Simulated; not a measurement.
# Ti2S2, LDA +U: a self-consistent calculation at fixed positions

Program: an electronic-structure code (development build), plane waves with its own PAW datasets. The cell is a known structure type with other elements put in, at an estimated volume. It was generated, and needn't be a real material.

## Input

Lengths are in Å, energies in eV and positions fractional. Keys for the starting density, mixing and convergence are left out.

```yaml
crystal:
  lattice:
    - [5.33122647, 2.66561324, 2.66561324]
    - [2.66561324, 5.33122647, 2.66561324]
    - [2.66561324, 2.66561324, 5.33122647]
  symmetry: { detect: false, time_reversal: true }
  atoms:
    - { symbol: Ti, position: [0.0, 0.0, 0.0], spin: 2.0 }
    - { symbol: Ti, position: [0.5, 0.5, 0.5], spin: -2.0 }
    - { symbol: S, position: [0.25, 0.25, 0.25] }
    - { symbol: S, position: [0.75, 0.75, 0.75] }
kpoints:
  mp_grid: { grid: [6, 6, 6], shift: [0.5, 0.5, 0.5] }
magnetization:
  spin_polarized: true
scf:
  occupations: { method: gaussian, width: 0.0273 }
  lower_state_search: "off"
hamiltonian:
  pseudopotentials: { kind: paw }
  xc: lda
  hubbard:
    projectors: all-electron-ortho-atomic
    sites: [{ l: d, u_eff: 3.19, site: 0 }, { l: d, u_eff: 3.19, site: 1 }]
basis:
  ecutwfc: 420
```

## Result

- Free energy: -6639.7142 eV per cell, -1659.9286 eV per atom (its zero depends on the PAW datasets)
- Energy extrapolated to zero smearing: -6639.7142 eV per cell
- Valence electrons: 36
- k-points at the start of the run: 108
- Spin: collinear
- Total spin moment of the cell: about 0.0 μB

Electrons near each atom are the smooth valence density's integral over a sphere (radii in Å: Ti 1.40, S 1.32). The spheres may overlap, only waves up to 11 Å⁻¹ are summed, and the values aren't ionic charges. The spin moments are the program's own, from other spheres that don't overlap.

| Atom | Electrons | Spin moment, μB |
|---|---|---|
| Ti 1 | 10.67 | 1.55 |
| Ti 2 | 10.67 | -1.55 |
| S 3 | 5.44 | 0.00 |
| S 4 | 5.44 | 0.00 |

Long-wave Fourier components of the smooth valence density, as the integral over the cell of the density times exp(-iG·r), in electrons:

| h k l | d, Å | Re | Im |
|---|---|---|---|
| 2 2 2 | 3.078 | 9.30 | 0.00 |
| 0 1 1 | 3.078 | 9.42 | 0.00 |
| 1 1 0 | 3.078 | 9.29 | 0.00 |
| 1 0 1 | 3.078 | 9.29 | 0.00 |
| 1 2 1 | 2.666 | 17.4 | 0.00 |
| 1 1 2 | 2.666 | 17.4 | 0.00 |
| 2 1 1 | 2.666 | 17.4 | 0.00 |
| 2 3 3 | 1.885 | 10.4 | 0.00 |
| 3 2 3 | 1.885 | 10.0 | 0.00 |
| 3 3 2 | 1.885 | 10.0 | 0.00 |
| 0 1 -1 | 1.885 | 10.0 | 0.00 |
| 1 0 -1 | 1.885 | 10.5 | 0.00 |
| 1 -1 0 | 1.885 | 10.5 | 0.00 |
| 4 3 3 | 1.607 | 6.53 | 0.00 |

This state isn't known to be the ground state.
